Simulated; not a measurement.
# PbBr2, r2SCAN: a self-consistent calculation at fixed positions

Program: an electronic-structure code (development build), plane waves with its own PAW datasets. The cell is a known structure type with other elements put in, at an estimated volume. It was generated, and needn't be a real material.

## Input

Lengths are in Å, energies in eV and positions fractional. Keys for the starting density, mixing and convergence are left out.

```yaml
crystal:
  lattice:
    - [2.007526, 3.477135, 0.0]
    - [-2.007526, 3.477135, 0.0]
    - [0.0, -2.318086, 6.605129]
  atoms:
    - { symbol: Pb, position: [0.0, 0.0, 0.0] }
    - { symbol: Br, position: [0.255, 0.255, 0.765] }
    - { symbol: Br, position: [0.745, 0.745, 0.235] }
kpoints:
  mp_grid: { grid: [5, 5, 3], shift: [0.0, 0.0, 0.0] }
magnetization:
  spin_polarized: false
scf:
  occupations: { method: fermi_dirac }
  lower_state_search: "off"
hamiltonian:
  pseudopotentials: { kind: paw }
  xc: r2scan
basis:
  ecutwfc: 500
```

## Result

- Free energy: -17508.7118 eV per cell, -5836.2373 eV per atom (its zero depends on the PAW datasets)
- Energy extrapolated to zero smearing: -17508.7118 eV per cell
- Valence electrons: 28
- k-points at the start of the run: 24
- Spin: not polarised

Electrons near each atom are the smooth valence density's integral over a sphere (radii in Å: Pb 1.40, Br 1.40). The spheres may overlap, only waves up to 11 Å⁻¹ are summed, and the values aren't ionic charges.

| Atom | Electrons |
|---|---|
| Pb 1 | 12.04 |
| Br 2 | 6.20 |
| Br 3 | 6.20 |

Long-wave Fourier components of the smooth valence density, as the integral over the cell of the density times exp(-iG·r), in electrons:

| h k l | d, Å | Re | Im |
|---|---|---|---|
| 0 0 1 | 6.605 | 13.0 | 0.00 |
| 1 1 -1 | 3.425 | 8.18 | 0.00 |
| 0 1 0 | 3.425 | 8.18 | 0.00 |
| 1 0 0 | 3.425 | 8.18 | 0.00 |
| 0 0 2 | 3.303 | 1.60 | 0.00 |
| 1 1 0 | 3.281 | 1.44 | 0.00 |
| 0 1 -1 | 3.281 | 1.44 | 0.00 |
| 1 0 -1 | 3.281 | 1.44 | 0.00 |
| 0 1 1 | 2.846 | 12.3 | 0.00 |
| 1 0 1 | 2.846 | 12.3 | 0.00 |
| 1 1 -2 | 2.846 | 12.3 | 0.00 |
| 1 1 1 | 2.614 | 5.68 | 0.00 |
| 0 1 -2 | 2.614 | 5.68 | 0.00 |
| 1 0 -2 | 2.614 | 5.68 | 0.00 |

This state isn't known to be the ground state.
